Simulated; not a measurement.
# Cd2Mn4O8, a composed functional: a self-consistent calculation at fixed positions

Program: an electronic-structure code (development build), plane waves with its own PAW datasets. The cell is a known structure type with other elements put in, at an estimated volume. It was generated, and needn't be a real material.

## Input

Lengths are in Å, energies in eV and positions fractional. Keys for the starting density, mixing and convergence are left out.

```yaml
crystal:
  lattice:
    - [0.0, 4.26980301, 4.26980301]
    - [4.26980301, 0.0, 4.26980301]
    - [4.26980301, 4.26980301, 0.0]
  atoms:
    - { symbol: Cd, position: [0.0, 0.0, 0.0] }
    - { symbol: Cd, position: [0.25, 0.25, 0.25] }
    - { symbol: Mn, position: [0.625, 0.625, 0.625] }
    - { symbol: Mn, position: [0.125, 0.625, 0.625] }
    - { symbol: Mn, position: [0.625, 0.625, 0.125] }
    - { symbol: Mn, position: [0.625, 0.125, 0.625] }
    - { symbol: O, position: [0.385, 0.385, 0.385] }
    - { symbol: O, position: [0.405, 0.865, 0.865] }
    - { symbol: O, position: [0.385, 0.385, 0.845] }
    - { symbol: O, position: [0.865, 0.405, 0.865] }
    - { symbol: O, position: [0.845, 0.385, 0.385] }
    - { symbol: O, position: [0.865, 0.865, 0.865] }
    - { symbol: O, position: [0.385, 0.845, 0.385] }
    - { symbol: O, position: [0.865, 0.865, 0.405] }
kpoints:
  mp_grid: { grid: [4, 4, 4], shift: [0.0, 0.0, 0.0] }
magnetization:
  spin_polarized: false
scf:
  occupations: { method: fermi_dirac }
  lower_state_search: "off"
hamiltonian:
  pseudopotentials: { kind: paw }
  xc:
    exchange: { pbe: { weight: 1.0, kappa: 0.759, mu: 0.2513 } }
    correlation: lyp
basis:
  ecutwfc: 420
```

## Result

- Free energy: -36746.5233 eV per cell, -2624.7517 eV per atom (its zero depends on the PAW datasets)
- Energy extrapolated to zero smearing: -36746.0650 eV per cell
- Valence electrons: 148
- k-points at the start of the run: 8
- Spin: not polarised

Electrons near each atom are the smooth valence density's integral over a sphere (radii in Å: Cd 1.40, Mn 1.40, O 0.95). The spheres may overlap, only waves up to 11 Å⁻¹ are summed, and the values aren't ionic charges.

| Atom | Electrons |
|---|---|
| Cd 1 | 19.38 |
| Cd 2 | 19.38 |
| Mn 3 | 14.81 |
| Mn 4 | 14.81 |
| Mn 5 | 14.81 |
| Mn 6 | 14.81 |
| O 7 | 5.71 |
| O 8 | 5.71 |
| O 9 | 5.71 |
| O 10 | 5.71 |
| O 11 | 5.71 |
| O 12 | 5.71 |
| O 13 | 5.71 |
| O 14 | 5.71 |

Long-wave Fourier components of the smooth valence density, as its integral over the cell times exp(-iG·r), in electrons:

| h k l | d, Å | Re | Im |
|---|---|---|---|
| 0 0 1 | 4.930 | -4.01 | 4.01 |
| 0 1 0 | 4.930 | -4.01 | 4.01 |
| 1 0 0 | 4.930 | -4.01 | 4.01 |
| 1 1 1 | 4.930 | -4.01 | -4.01 |
| 0 1 -1 | 3.019 | 27.5 | 0.00 |
| 1 0 -1 | 3.019 | 27.5 | 0.00 |
| 1 1 2 | 3.019 | 27.5 | 0.00 |
| 1 2 1 | 3.019 | 27.5 | 0.00 |
| 1 -1 0 | 3.019 | 27.5 | 0.00 |
| 2 1 1 | 3.019 | 27.5 | 0.00 |
| 0 1 2 | 2.575 | 24.5 | 24.5 |
| 0 2 1 | 2.575 | 24.5 | 24.5 |
| 1 0 2 | 2.575 | 24.5 | 24.5 |
| 1 1 -1 | 2.575 | 24.5 | -24.5 |

This state isn't known to be the ground state.
